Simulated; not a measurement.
# SbDyNi, LDA: a self-consistent calculation at fixed positions

Program: an electronic-structure code (development build), plane waves with its own PAW datasets. The cell is a known structure type with other elements put in, at an estimated volume. It was generated, and needn't be a real material.

## Input

Lengths are in Å, energies in eV and positions fractional. Keys for the starting density, mixing and convergence are left out.

```yaml
crystal:
  lattice:
    - [0.0, 3.15438601, 3.15438601]
    - [3.15438601, 0.0, 3.15438601]
    - [3.15438601, 3.15438601, 0.0]
  atoms:
    - { symbol: Sb, position: [0.0, 0.0, 0.0] }
    - { symbol: Dy, position: [0.5, 0.5, 0.5], spin: 5, spin_axis: [0.53452, 0.80178, 0.26726] }
    - { symbol: Ni, position: [0.25, 0.25, 0.25], spin: 2, spin_axis: [-0.8165, -0.40825, 0.40825] }
kpoints:
  mp_grid: { grid: [5, 5, 5], shift: [0.0, 0.0, 0.0] }
magnetization:
  noncollinear: true
  spin_orbit: false
scf:
  occupations: { method: fermi_dirac }
hamiltonian:
  pseudopotentials: { kind: paw }
  xc: lda
basis:
  ecutwfc: 420
```

## Result

- Free energy: -22502.3403 eV per cell, -7500.7801 eV per atom (its zero depends on the PAW datasets)
- Energy extrapolated to zero smearing: -22502.1742 eV per cell
- Valence electrons: 53
- k-points at the start of the run: 10
- Spin: spinor wavefunctions
- Total spin moment of the cell: about (2.6, 4.0, 1.4) μB

Electrons near each atom are the smooth valence density's integral over a sphere (radii in Å: Sb 1.40, Dy 1.40, Ni 1.38). The spheres may overlap, only waves up to 11 Å⁻¹ are summed, and the values aren't ionic charges. The spin moments are the program's own, under a smooth weight round each atom that overlaps its neighbours', so an atom can show some of a neighbour's spin and they needn't add up to the total.

| Atom | Electrons | Spin moment (x, y, z), μB |
|---|---|---|
| Sb 1 | 13.32 | 0.00, 0.00, 0.00 |
| Dy 2 | 17.97 | 2.44, 3.72, 1.27 |
| Ni 3 | 17.81 | 0.05, 0.08, 0.03 |

Long-wave Fourier components of the smooth valence density, as its integral over the cell times exp(-iG·r), in electrons:

| h k l | d, Å | Re | Im |
|---|---|---|---|
| 0 0 1 | 3.642 | -3.95 | -14.8 |
| 0 1 0 | 3.642 | -3.95 | -14.8 |
| 1 0 0 | 3.642 | -3.95 | -14.8 |
| 1 1 1 | 3.642 | -3.95 | 14.8 |
| 0 1 1 | 3.154 | 8.30 | 0.00 |
| 1 0 1 | 3.154 | 8.30 | 0.00 |
| 1 1 0 | 3.154 | 8.30 | 0.00 |
| 0 1 -1 | 2.231 | 27.7 | 0.00 |
| 1 0 -1 | 2.231 | 27.7 | 0.00 |
| 1 1 2 | 2.231 | 27.7 | 0.00 |
| 1 2 1 | 2.231 | 27.7 | 0.00 |
| 1 -1 0 | 2.231 | 27.7 | 0.00 |
| 2 1 1 | 2.231 | 27.7 | 0.00 |
| 0 1 2 | 1.902 | -2.56 | 9.95 |

This state isn't known to be the ground state. An open f shell has many self-consistent states, and a run often ends in a higher one.
